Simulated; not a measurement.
# ZrS2, r2SCAN: a self-consistent calculation at fixed positions

Program: an electronic-structure code (development build), plane waves with its own PAW datasets. The cell is a known structure type with other elements put in, then strained and with its atoms displaced. It was generated, and needn't be a real material.

## Input

Lengths are in Å, energies in eV and positions fractional. Keys for the starting density, mixing and convergence are left out.

```yaml
crystal:
  lattice:
    - [1.778605, 3.202424, 0.029451]
    - [-1.826541, 3.2301, -0.072924]
    - [0.166905, -0.040919, 6.066518]
  atoms:
    - { symbol: Zr, position: [0.124278, 0.833518, 0.992435] }
    - { symbol: S, position: [0.371315, 0.363915, 0.256317] }
    - { symbol: S, position: [0.629349, 0.70905, 0.702885] }
kpoints:
  mp_grid: { grid: [6, 6, 3], shift: [0.0, 0.0, 0.0] }
magnetization:
  spin_polarized: false
scf:
  occupations: { method: fermi_dirac }
  lower_state_search: "off"
hamiltonian:
  pseudopotentials: { kind: paw }
  xc: r2scan
basis:
  ecutwfc: 500
```

## Result

- Free energy: -6010.7507 eV per cell, -2003.5836 eV per atom (its zero depends on the PAW datasets)
- Energy extrapolated to zero smearing: -6010.7507 eV per cell
- Valence electrons: 24
- k-points at the start of the run: 56
- Spin: not polarised

Electrons near each atom are the smooth valence density's integral over a sphere (radii in Å: Zr 1.40, S 1.32). The spheres may overlap, only waves up to 11 Å⁻¹ are summed, and the values aren't ionic charges.

| Atom | Electrons |
|---|---|
| Zr 1 | 10.08 |
| S 2 | 5.43 |
| S 3 | 5.31 |

Long-wave Fourier components of the smooth valence density, as its integral over the cell times exp(-iG·r), in electrons:

| h k l | d, Å | Re | Im |
|---|---|---|---|
| 0 0 1 | 6.059 | 7.98 | 0.28 |
| 1 1 0 | 3.216 | 4.29 | 2.12 |
| 0 1 0 | 3.162 | 0.45 | 6.01 |
| 1 0 0 | 3.123 | 0.41 | -4.33 |
| 0 0 2 | 3.030 | 0.89 | -0.75 |
| 0 1 -1 | 2.869 | 7.23 | 3.01 |
| 1 1 -1 | 2.856 | 1.31 | 2.71 |
| 1 1 1 | 2.825 | 9.95 | 1.21 |
| 1 0 1 | 2.824 | 1.10 | -4.08 |
| 0 1 1 | 2.741 | -1.20 | 5.17 |
| 1 0 -1 | 2.729 | 7.02 | -4.30 |
| 0 1 -2 | 2.250 | 2.89 | 2.75 |
| 1 0 2 | 2.221 | 4.98 | -1.91 |
| 1 1 -2 | 2.219 | 4.79 | 0.07 |

This state isn't known to be the ground state.
